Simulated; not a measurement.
# IrLa2In8, a composed functional: a self-consistent calculation at fixed positions

Program: an electronic-structure code (development build), plane waves with its own PAW datasets. The cell matches entry 4000240 of the Crystallography Open Database, at 0.983 times its volume per atom.

## Input

Lengths are in Å, energies in eV and positions fractional. Keys for the starting density, mixing and convergence are left out.

```yaml
crystal:
  lattice:
    - [4.678846, 0.0, 0.0]
    - [0.0, 4.678846, 0.0]
    - [0.0, 0.0, 12.240958]
  atoms:
    - { symbol: Ir, position: [0.0, 0.0, 0.5] }
    - { symbol: La, position: [0.0, 0.0, 0.80526] }
    - { symbol: La, position: [0.0, 0.0, 0.19474] }
    - { symbol: In, position: [0.5, 0.0, 0.0] }
    - { symbol: In, position: [0.0, 0.5, 0.0] }
    - { symbol: In, position: [0.0, 0.5, 0.61836] }
    - { symbol: In, position: [0.5, 0.0, 0.61836] }
    - { symbol: In, position: [0.0, 0.5, 0.38164] }
    - { symbol: In, position: [0.5, 0.0, 0.38164] }
    - { symbol: In, position: [0.5, 0.5, 0.80366] }
    - { symbol: In, position: [0.5, 0.5, 0.19634] }
kpoints:
  mp_grid: { grid: [4, 4, 2], shift: [0.5, 0.5, 0.0] }
magnetization:
  spin_polarized: false
scf:
  occupations: { method: gaussian, width: 0.0266 }
  lower_state_search: "off"
hamiltonian:
  pseudopotentials: { kind: paw }
  xc:
    exchange: { pbe: { weight: 1.0, kappa: 0.689, mu: 0.1223 } }
    correlation: pbe
basis:
  ecutwfc: 420
```

## Result

- Free energy: -68195.3615 eV per cell, -6199.5783 eV per atom (its zero depends on the PAW datasets)
- Energy extrapolated to zero smearing: -68195.3582 eV per cell
- Valence electrons: 143
- k-points at the start of the run: 6
- Spin: not polarised

Electrons near each atom are the smooth valence density's integral over a sphere (radii in Å: Ir 1.40, La 1.40, In 1.40). The spheres may overlap, only waves up to 11 Å⁻¹ are summed, and the values aren't ionic charges.

| Atom | Electrons |
|---|---|
| Ir 1 | 16.01 |
| La 2 | 8.29 |
| La 3 | 8.29 |
| In 4 | 11.44 |
| In 5 | 11.44 |
| In 6 | 11.55 |
| In 7 | 11.55 |
| In 8 | 11.55 |
| In 9 | 11.55 |
| In 10 | 11.47 |
| In 11 | 11.47 |

Long-wave Fourier components of the smooth valence density, as its integral over the cell times exp(-iG·r), in electrons:

| h k l | d, Å | Re | Im |
|---|---|---|---|
| 0 0 1 | 12.241 | -13.0 | 0.00 |
| 0 0 2 | 6.120 | 10.6 | 0.00 |
| 0 1 0 | 4.679 | 7.35 | 0.00 |
| 1 0 0 | 4.679 | 7.35 | 0.00 |
| 0 1 1 | 4.370 | -15.2 | 0.00 |
| 0 1 -1 | 4.370 | -15.2 | 0.00 |
| 1 0 1 | 4.370 | -15.2 | 0.00 |
| 1 0 -1 | 4.370 | -15.2 | 0.00 |
| 0 0 3 | 4.080 | 2.68 | 0.00 |
| 0 1 2 | 3.717 | 17.5 | 0.00 |
| 0 1 -2 | 3.717 | 17.5 | 0.00 |
| 1 0 2 | 3.717 | 17.5 | 0.00 |
| 1 0 -2 | 3.717 | 17.5 | 0.00 |
| 1 1 0 | 3.308 | -12.7 | 0.00 |

This state isn't known to be the ground state.
